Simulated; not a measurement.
# Li2Yb2F8, r2SCAN: a self-consistent calculation at fixed positions

Program: an electronic-structure code (development build), plane waves with its own PAW datasets. The cell is strained, with displaced atoms. It was generated, and needn't be a real material.

## Input

Lengths are in Å, energies in eV and positions fractional. Keys for the starting density, mixing and convergence are left out.

```yaml
crystal:
  lattice:
    - [-0.023277, 5.082875, -0.012049]
    - [5.109197, -0.023277, 0.014053]
    - [2.528467, 2.542224, -5.153169]
  atoms:
    - { symbol: Li, position: [0.369581, 0.123477, 0.751656] }
    - { symbol: Li, position: [0.687858, 0.860258, 0.226846] }
    - { symbol: Yb, position: [0.862396, 0.596192, 0.747766] }
    - { symbol: Yb, position: [0.134192, 0.361356, 0.246297] }
    - { symbol: F, position: [0.862546, 0.661562, 0.101644] }
    - { symbol: F, position: [0.191296, 0.027602, 0.565689] }
    - { symbol: F, position: [0.523792, 0.227736, 0.105048] }
    - { symbol: F, position: [0.73993, 0.351474, 0.597651] }
    - { symbol: F, position: [0.113507, 0.356079, 0.90796] }
    - { symbol: F, position: [0.824125, 0.954744, 0.390027] }
    - { symbol: F, position: [0.453477, 0.760914, 0.907163] }
    - { symbol: F, position: [0.283821, 0.609581, 0.411991] }
kpoints:
  mp_grid: { grid: [4, 4, 4], shift: [0.0, 0.5, 0.0] }
magnetization:
  spin_polarized: false
scf:
  occupations: { method: fermi_dirac }
  lower_state_search: standard
hamiltonian:
  pseudopotentials: { kind: paw }
  xc: r2scan
basis:
  ecutwfc: 500
```

## Result

- Free energy: -34520.4660 eV per cell, -2876.7055 eV per atom (its zero depends on the PAW datasets)
- Energy extrapolated to zero smearing: -34520.1770 eV per cell
- Valence electrons: 110
- k-points at the start of the run: 32
- Spin: not polarised

Electrons near each atom are the smooth valence density's integral over a sphere (radii in Å: Li 1.40, Yb 1.40, F 0.96). The spheres may overlap, only waves up to 11 Å⁻¹ are summed, and the values aren't ionic charges.

| Atom | Electrons |
|---|---|
| Li 1 | 3.70 |
| Li 2 | 5.41 |
| Yb 3 | 22.11 |
| Yb 4 | 22.15 |
| F 5 | 6.81 |
| F 6 | 6.78 |
| F 7 | 6.81 |
| F 8 | 6.82 |
| F 9 | 6.83 |
| F 10 | 6.80 |
| F 11 | 6.79 |
| F 12 | 6.77 |

Long-wave Fourier components of the smooth valence density, as its integral over the cell times exp(-iG·r), in electrons:

| h k l | d, Å | Re | Im |
|---|---|---|---|
| 0 0 1 | 5.154 | -0.09 | -1.98 |
| 0 1 0 | 4.588 | -28.0 | -3.53 |
| 0 1 1 | 4.568 | -25.6 | -4.14 |
| 1 0 1 | 4.567 | -25.5 | -0.20 |
| 1 0 0 | 4.550 | 23.3 | 0.38 |
| 1 -1 0 | 3.620 | -0.13 | 0.54 |
| 1 1 1 | 3.587 | 3.77 | 1.83 |
| 1 -1 1 | 2.972 | 31.5 | -6.86 |
| 1 -1 -1 | 2.952 | -33.4 | 9.36 |
| 1 1 0 | 2.945 | -33.9 | -3.76 |
| 1 1 2 | 2.943 | 33.2 | 3.82 |
| 0 1 -1 | 2.858 | 7.17 | 4.43 |
| 1 0 2 | 2.853 | -7.38 | -3.83 |
| 0 1 2 | 2.844 | 9.45 | 3.46 |

This state isn't known to be the ground state.
